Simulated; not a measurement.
# Cd2Sb4Se6Br4, r2SCAN: a self-consistent calculation at fixed positions

Program: an electronic-structure code (development build), plane waves with its own PAW datasets. The cell is strained, with displaced atoms. It was generated, and needn't be a real material.

## Input

Lengths are in Å, energies in eV and positions fractional. Keys for the starting density, mixing and convergence are left out.

```yaml
crystal:
  lattice:
    - [-0.016864, 3.917557, 0.002565]
    - [10.044125, -2.002755, -0.017753]
    - [-4.397421, 1.971314, -10.251837]
  atoms:
    - { symbol: Cd, position: [0.332545, 0.162816, 0.47424] }
    - { symbol: Cd, position: [0.591334, 0.833465, 0.534449] }
    - { symbol: Sb, position: [0.037518, 0.313048, 0.212721] }
    - { symbol: Sb, position: [0.891156, 0.690851, 0.79886] }
    - { symbol: Sb, position: [0.708916, 0.299548, 0.89783] }
    - { symbol: Sb, position: [0.302757, 0.693732, 0.091604] }
    - { symbol: Se, position: [0.320997, 0.499011, 0.868588] }
    - { symbol: Se, position: [0.680214, 0.51106, 0.136209] }
    - { symbol: Se, position: [0.096722, 0.171432, 0.984429] }
    - { symbol: Se, position: [0.906632, 0.82372, 0.017431] }
    - { symbol: Se, position: [0.404541, 0.124367, 0.222512] }
    - { symbol: Se, position: [0.521839, 0.855633, 0.794216] }
    - { symbol: Br, position: [0.254794, 0.085194, 0.659587] }
    - { symbol: Br, position: [0.745404, 0.919518, 0.355934] }
    - { symbol: Br, position: [0.925114, 0.328092, 0.535994] }
    - { symbol: Br, position: [0.080658, 0.661739, 0.449413] }
kpoints:
  mp_grid: { grid: [5, 2, 2], shift: [0.5, 0.5, 0.5] }
magnetization:
  spin_polarized: false
scf:
  occupations: { method: fermi_dirac }
  lower_state_search: "off"
hamiltonian:
  pseudopotentials: { kind: paw }
  xc: r2scan
basis:
  ecutwfc: 500
```

## Result

- Free energy: -86578.8956 eV per cell, -5411.1810 eV per atom (its zero depends on the PAW datasets)
- Energy extrapolated to zero smearing: -86578.8954 eV per cell
- Valence electrons: 224
- k-points at the start of the run: 10
- Spin: not polarised

Electrons near each atom are the smooth valence density's integral over a sphere (radii in Å: Cd 1.40, Sb 1.40, Se 1.40, Br 1.40). The spheres may overlap, only waves up to 11 Å⁻¹ are summed, and the values aren't ionic charges.

| Atom | Electrons |
|---|---|
| Cd 1 | 18.88 |
| Cd 2 | 18.80 |
| Sb 3 | 13.05 |
| Sb 4 | 13.28 |
| Sb 5 | 12.93 |
| Sb 6 | 13.07 |
| Se 7 | 15.15 |
| Se 8 | 15.06 |
| Se 9 | 15.20 |
| Se 10 | 15.35 |
| Se 11 | 15.01 |
| Se 12 | 15.15 |
| Br 13 | 6.19 |
| Br 14 | 6.20 |
| Br 15 | 6.27 |
| Br 16 | 6.23 |

Long-wave Fourier components of the smooth valence density, as the integral over the cell of the density times exp(-iG·r), in electrons:

| h k l | d, Å | Re | Im |
|---|---|---|---|
| 0 0 1 | 10.260 | 31.0 | 0.43 |
| 0 1 0 | 9.232 | 8.34 | 2.26 |
| 0 1 -1 | 8.786 | -5.05 | 3.54 |
| 0 1 1 | 5.821 | -53.7 | 3.43 |
| 0 1 -2 | 5.490 | 4.74 | 1.67 |
| 0 0 2 | 5.130 | 24.0 | 3.84 |
| 0 2 -1 | 5.008 | 18.4 | 3.68 |
| 0 2 0 | 4.616 | -42.1 | -3.79 |
| 0 2 -2 | 4.393 | -20.6 | 1.30 |
| 0 1 2 | 3.884 | 20.5 | 1.27 |
| 1 -1 1 | 3.829 | -3.89 | -2.30 |
| 1 0 0 | 3.818 | -14.0 | -6.24 |
| 1 -1 0 | 3.720 | 14.3 | 1.90 |
| 0 1 -3 | 3.717 | -20.6 | -3.31 |

This state isn't known to be the ground state.
